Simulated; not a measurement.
# Ba2Ti2O6, PBE: a self-consistent calculation at fixed positions

Program: an electronic-structure code (development build), plane waves with its own PAW datasets. The cell matches entry 1507757 of the Crystallography Open Database, at 1.022 times its volume per atom.

## Input

Lengths are in Å, energies in eV and positions fractional. Keys for the starting density, mixing and convergence are left out.

```yaml
crystal:
  lattice:
    - [4.036763, 4.036763, 0.0]
    - [4.036763, -4.036763, 0.0]
    - [0.0, 0.0, 4.036763]
  atoms:
    - { symbol: Ba, position: [0.0, 0.0, 0.0] }
    - { symbol: Ba, position: [0.5, 0.5, 0.0] }
    - { symbol: Ti, position: [0.0, 0.5, 0.5] }
    - { symbol: Ti, position: [0.5, 0.0, 0.5] }
    - { symbol: O, position: [0.0, 0.5, 0.0] }
    - { symbol: O, position: [0.5, 0.0, 0.0] }
    - { symbol: O, position: [0.25, 0.75, 0.5] }
    - { symbol: O, position: [0.75, 0.25, 0.5] }
    - { symbol: O, position: [0.25, 0.25, 0.5] }
    - { symbol: O, position: [0.75, 0.75, 0.5] }
kpoints:
  mp_grid: { grid: [3, 3, 5], shift: [0.5, 0.5, 0.0] }
magnetization:
  spin_polarized: true
  magnetic_field: 182.69
scf:
  occupations: { method: fermi_dirac, width: 0.0505 }
hamiltonian:
  pseudopotentials: { kind: paw }
  xc: pbe
basis:
  ecutwfc: 420
```

## Result

- Free energy: -20319.1271 eV per cell, -2031.9127 eV per atom (its zero depends on the PAW datasets)
- Energy extrapolated to zero smearing: -20319.1271 eV per cell
- Valence electrons: 80
- k-points at the start of the run: 9
- Spin: collinear, with every site's spin moment under 0.01 μB

Electrons near each atom are the smooth valence density's integral over a sphere (radii in Å: Ba 1.40, Ti 1.40, O 0.95). The spheres may overlap, only waves up to 11 Å⁻¹ are summed, and the values aren't ionic charges.

| Atom | Electrons |
|---|---|
| Ba 1 | 7.44 |
| Ba 2 | 7.44 |
| Ti 3 | 11.55 |
| Ti 4 | 11.55 |
| O 5 | 5.68 |
| O 6 | 5.68 |
| O 7 | 5.68 |
| O 8 | 5.68 |
| O 9 | 5.68 |
| O 10 | 5.68 |

Long-wave Fourier components of the smooth valence density, as its integral over the cell times exp(-iG·r), in electrons:

| h k l | d, Å | Re | Im |
|---|---|---|---|
| 0 0 1 | 4.037 | -17.1 | 0.00 |
| 1 1 0 | 4.037 | -17.1 | 0.00 |
| 1 -1 0 | 4.037 | -17.1 | 0.00 |
| 0 2 0 | 2.854 | 11.2 | 0.00 |
| 1 1 1 | 2.854 | 11.2 | 0.00 |
| 1 1 -1 | 2.854 | 11.2 | 0.00 |
| 1 -1 1 | 2.854 | 11.2 | 0.00 |
| 1 -1 -1 | 2.854 | 11.2 | 0.00 |
| 2 0 0 | 2.854 | 11.2 | 0.00 |
| 0 2 1 | 2.331 | 14.3 | 0.00 |
| 0 2 -1 | 2.331 | 14.3 | 0.00 |
| 2 0 1 | 2.331 | 14.3 | 0.00 |
| 2 0 -1 | 2.331 | 14.3 | 0.00 |
| 0 0 2 | 2.018 | 30.0 | 0.00 |

This state isn't known to be the ground state.
